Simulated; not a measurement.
# La2Pd2K2O5, r2SCAN: a self-consistent calculation at fixed positions

Program: an electronic-structure code (development build), plane waves with its own PAW datasets. The cell is a crystal's, with a point defect. It was generated, and needn't be a real material.

## Input

Lengths are in Å, energies in eV and positions fractional. Keys for the starting density, mixing and convergence are left out.

```yaml
crystal:
  lattice:
    - [-0.039089, 3.891586, 0.076324]
    - [6.649432, -2.011644, 0.108276]
    - [1.826108, -0.156988, -7.033209]
  atoms:
    - { symbol: La, position: [0.638083, 0.303035, 0.920241] }
    - { symbol: La, position: [0.349291, 0.70444, 0.090021] }
    - { symbol: Pd, position: [0.023349, 0.014874, 0.222377] }
    - { symbol: Pd, position: [0.001259, 0.98213, 0.775048] }
    - { symbol: K, position: [0.336182, 0.718361, 0.562214] }
    - { symbol: K, position: [0.640528, 0.280872, 0.427929] }
    - { symbol: O, position: [0.829882, 0.674018, 0.859152] }
    - { symbol: O, position: [0.189806, 0.339159, 0.131579] }
    - { symbol: O, position: [0.482402, 0.971793, 0.811637] }
    - { symbol: O, position: [0.137536, 0.301962, 0.711377] }
    - { symbol: O, position: [0.854702, 0.704879, 0.282439] }
kpoints:
  mp_grid: { grid: [5, 3, 3], shift: [0.0, 0.5, 0.5] }
magnetization:
  spin_polarized: false
scf:
  occupations: { method: fermi_dirac, width: 0.0694 }
  lower_state_search: "off"
hamiltonian:
  pseudopotentials: { kind: paw }
  xc: r2scan
basis:
  ecutwfc: 500
```

## Result

- Free energy: -32439.0895 eV per cell, -2949.0081 eV per atom (its zero depends on the PAW datasets)
- Energy extrapolated to zero smearing: -32439.0893 eV per cell
- Valence electrons: 106
- k-points at the start of the run: 23
- Spin: not polarised

Electrons near each atom are the smooth valence density's integral over a sphere (radii in Å: La 1.40, Pd 1.40, K 1.40, O 0.95). The spheres may overlap, only waves up to 11 Å⁻¹ are summed, and the values aren't ionic charges.

| Atom | Electrons |
|---|---|
| La 1 | 8.26 |
| La 2 | 8.32 |
| Pd 3 | 17.50 |
| Pd 4 | 17.80 |
| K 5 | 7.90 |
| K 6 | 7.89 |
| O 7 | 5.70 |
| O 8 | 5.70 |
| O 9 | 5.81 |
| O 10 | 5.66 |
| O 11 | 5.71 |

Long-wave Fourier components of the smooth valence density, as its integral over the cell times exp(-iG·r), in electrons:

| h k l | d, Å | Re | Im |
|---|---|---|---|
| 0 0 1 | 7.068 | 13.6 | 4.52 |
| 0 1 0 | 6.454 | 20.6 | 1.74 |
| 0 1 1 | 5.426 | 3.51 | 5.16 |
| 0 1 -1 | 4.300 | 2.69 | -4.44 |
| 1 -1 0 | 3.734 | 18.8 | -2.79 |
| 1 0 0 | 3.713 | 18.8 | -3.56 |
| 0 0 2 | 3.534 | -25.8 | 2.64 |
| 1 -1 -1 | 3.454 | 7.79 | 4.31 |
| 0 1 2 | 3.451 | -24.3 | 1.70 |
| 1 0 1 | 3.326 | 3.74 | -3.60 |
| 1 0 -1 | 3.250 | 4.85 | 2.87 |
| 0 2 1 | 3.228 | 0.35 | 5.48 |
| 0 2 0 | 3.227 | -1.42 | 3.04 |
| 1 -1 1 | 3.167 | 6.13 | -4.81 |

This state isn't known to be the ground state.
